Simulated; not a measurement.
# SrSe, a composed functional: a self-consistent calculation at fixed positions

Program: an electronic-structure code (development build), plane waves with its own PAW datasets. The cell matches entry 9008729 of the Crystallography Open Database, at 1.005 times its volume per atom.

## Input

Lengths are in Å, energies in eV and positions fractional. Keys for the starting density, mixing and convergence are left out.

```yaml
crystal:
  lattice:
    - [0.0, 3.119797, 3.119797]
    - [3.119797, 0.0, 3.119797]
    - [3.119797, 3.119797, 0.0]
  atoms:
    - { symbol: Sr, position: [0.0, 0.0, 0.0] }
    - { symbol: Se, position: [0.5, 0.5, 0.5] }
kpoints:
  mp_grid: { grid: [5, 5, 5], shift: [0.0, 0.0, 0.0] }
magnetization:
  spin_polarized: false
scf:
  occupations: { method: fermi_dirac }
  lower_state_search: "off"
hamiltonian:
  pseudopotentials: { kind: paw }
  xc: { exchange: { pbe: 0.12, b88: 0.88 }, correlation: pbe }
basis:
  ecutwfc: 420
```

## Result

- Free energy: -9038.9403 eV per cell, -4519.4701 eV per atom (its zero depends on the PAW datasets)
- Energy extrapolated to zero smearing: -9038.9403 eV per cell
- Valence electrons: 26
- k-points at the start of the run: 10
- Spin: not polarised

Electrons near each atom are the smooth valence density's integral over a sphere (radii in Å: Sr 1.40, Se 1.40). The spheres may overlap, only waves up to 11 Å⁻¹ are summed, and the values aren't ionic charges.

| Atom | Electrons |
|---|---|
| Sr 1 | 8.05 |
| Se 2 | 15.11 |

Long-wave Fourier components of the smooth valence density, as its integral over the cell times exp(-iG·r), in electrons:

| h k l | d, Å | Re | Im |
|---|---|---|---|
| 0 0 1 | 3.602 | -6.62 | 0.00 |
| 0 1 0 | 3.602 | -6.62 | 0.00 |
| 1 0 0 | 3.602 | -6.62 | 0.00 |
| 1 1 1 | 3.602 | -6.62 | 0.00 |
| 0 1 1 | 3.120 | 16.1 | 0.00 |
| 1 0 1 | 3.120 | 16.1 | 0.00 |
| 1 1 0 | 3.120 | 16.1 | 0.00 |
| 0 1 -1 | 2.206 | 11.4 | 0.00 |
| 1 0 -1 | 2.206 | 11.4 | 0.00 |
| 1 1 2 | 2.206 | 11.4 | 0.00 |
| 1 -1 0 | 2.206 | 11.4 | 0.00 |
| 1 2 1 | 2.206 | 11.4 | 0.00 |
| 2 1 1 | 2.206 | 11.4 | 0.00 |
| 0 1 2 | 1.881 | -5.24 | 0.00 |

This state isn't known to be the ground state.
